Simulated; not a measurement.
# Au2Pr, PBE: a self-consistent calculation at fixed positions

Program: an electronic-structure code (development build), plane waves with its own PAW datasets. The cell is a known structure type with other elements put in, then strained and with its atoms displaced. It was generated, and needn't be a real material.

## Input

Lengths are in Å, energies in eV and positions fractional. Keys for the starting density, mixing and convergence are left out.

```yaml
crystal:
  lattice:
    - [0.015302, 3.727848, -0.003071]
    - [3.734065, 0.015302, 0.017621]
    - [1.853175, 1.875323, -4.551912]
  atoms:
    - { symbol: Au, position: [0.322788, 0.325197, 0.327837] }
    - { symbol: Au, position: [0.637608, 0.638957, 0.676683] }
    - { symbol: Pr, position: [0.979805, 0.989125, 0.063271], spin: 2.0 }
kpoints:
  mp_grid: { grid: [5, 5, 4], shift: [0.5, 0.0, 0.5] }
magnetization:
  spin_polarized: true
scf:
  occupations: { method: fermi_dirac }
hamiltonian:
  pseudopotentials: { kind: paw }
  xc: pbe
basis:
  ecutwfc: 420
```

## Result

- Free energy: -33234.8565 eV per cell, -11078.2855 eV per atom (its zero depends on the PAW datasets)
- Energy extrapolated to zero smearing: -33234.7538 eV per cell
- Valence electrons: 51
- k-points at the start of the run: 50
- Spin: collinear
- Total spin moment of the cell: about 2.3 μB

Electrons near each atom are the smooth valence density's integral over a sphere (radii in Å: Au 1.40, Pr 1.40). The spheres may overlap, only waves up to 11 Å⁻¹ are summed, and the values aren't ionic charges. The spin moments are the program's own, from other spheres that don't overlap.

| Atom | Electrons | Spin moment, μB |
|---|---|---|
| Au 1 | 17.98 | 0.01 |
| Au 2 | 17.90 | 0.01 |
| Pr 3 | 10.61 | 2.04 |

Long-wave Fourier components of the smooth valence density, as its integral over the cell times exp(-iG·r), in electrons:

| h k l | d, Å | Re | Im |
|---|---|---|---|
| 0 0 1 | 4.559 | -5.92 | -3.17 |
| 0 1 0 | 3.467 | -7.68 | -1.16 |
| 1 0 1 | 3.453 | -6.33 | -3.25 |
| 1 0 0 | 3.449 | -7.62 | -0.92 |
| 0 1 1 | 3.444 | -6.39 | -3.47 |
| 1 1 1 | 2.649 | 24.7 | 3.65 |
| 1 -1 0 | 2.627 | 25.1 | 0.51 |
| 0 1 -1 | 2.368 | 21.2 | 3.91 |
| 1 0 2 | 2.358 | 20.8 | -0.51 |
| 1 0 -1 | 2.354 | 20.8 | 4.26 |
| 0 1 2 | 2.346 | 20.5 | -0.87 |
| 1 1 0 | 2.296 | -3.13 | -0.91 |
| 1 1 2 | 2.285 | -5.81 | -3.86 |
| 1 -1 1 | 2.284 | -4.49 | -1.16 |

This state isn't known to be the ground state. An open f shell has many self-consistent states, and a run often ends in a higher one.
